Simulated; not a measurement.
# O6W2, r2SCAN with spin-orbit coupling: a self-consistent calculation at fixed positions

Program: an electronic-structure code (development build), plane waves with its own PAW datasets. The cell is strained, with displaced atoms. It was generated, and needn't be a real material.

## Input

Lengths are in Å, energies in eV and positions fractional. Keys for the starting density, mixing and convergence are left out.

```yaml
crystal:
  lattice:
    - [5.82601518, -0.00600582, 0.13305443]
    - [-0.00600582, 5.64218359, -0.01971448]
    - [0.08965255, -0.01328369, 3.66975308]
  atoms:
    - { symbol: O, position: [0.24973007, 0.24311107, 0.48691269] }
    - { symbol: O, position: [0.75343643, 0.74712585, 0.52360056] }
    - { symbol: W, position: [0.24699111, 0.25236349, 0.9266617], spin: 1, spin_axis: [0.02442, -0.00362, 0.9997] }
    - { symbol: W, position: [0.75373193, 0.74955741, 0.07252736], spin: 1, spin_axis: [0.02442, -0.00362, 0.9997] }
    - { symbol: O, position: [0.99617356, 0.99992064, 0.99804002] }
    - { symbol: O, position: [0.49919678, 0.00235848, 0.00641364] }
    - { symbol: O, position: [0.49970085, 0.49499726, 0.00407311] }
    - { symbol: O, position: [0.99779005, 0.4974762, 0.99021128] }
kpoints:
  mp_grid: { grid: [3, 3, 5], shift: [0.5, 0.5, 0.0] }
magnetization:
  noncollinear: true
  spin_orbit: true
scf:
  occupations: { method: fermi_dirac, width: 0.048 }
hamiltonian:
  pseudopotentials: { kind: paw_fr }
  xc: r2scan
basis:
  ecutwfc: 500
```

## Result

- Free energy: -24156.9188 eV per cell, -3019.6148 eV per atom (its zero depends on the PAW datasets)
- Energy extrapolated to zero smearing: -24156.9188 eV per cell
- Valence electrons: 64
- k-points at the start of the run: 45
- Spin: spinor wavefunctions, with every site's spin moment under 0.01 μB

Electrons near each atom are the smooth valence density's integral over a sphere (radii in Å: O 0.95, W 1.40). The spheres may overlap, only waves up to 11 Å⁻¹ are summed, and the values aren't ionic charges.

| Atom | Electrons |
|---|---|
| O 1 | 6.06 |
| O 2 | 6.00 |
| W 3 | 13.43 |
| W 4 | 13.26 |
| O 5 | 5.68 |
| O 6 | 5.63 |
| O 7 | 5.65 |
| O 8 | 5.69 |

Long-wave Fourier components of the smooth valence density, as the integral over the cell of the density times exp(-iG·r), in electrons:

| h k l | d, Å | Re | Im |
|---|---|---|---|
| 1 0 0 | 5.821 | 0.57 | 0.18 |
| 0 1 0 | 5.642 | -0.04 | -0.34 |
| 1 -1 0 | 4.055 | 28.4 | -0.47 |
| 1 1 0 | 4.048 | -28.4 | 0.15 |
| 0 0 1 | 3.667 | 25.3 | 0.41 |
| 1 0 1 | 3.171 | 5.78 | 0.82 |
| 0 1 -1 | 3.084 | -5.69 | 0.12 |
| 0 1 1 | 3.065 | 5.21 | -0.60 |
| 1 0 -1 | 3.038 | -5.20 | -0.46 |
| 2 0 0 | 2.910 | -4.78 | 0.65 |
| 0 2 0 | 2.821 | -4.57 | -0.06 |
| 1 -1 1 | 2.773 | 2.90 | 0.46 |
| 1 1 1 | 2.756 | -2.95 | -0.02 |
| 1 1 -1 | 2.681 | -2.92 | 0.89 |

This state isn't known to be the ground state.
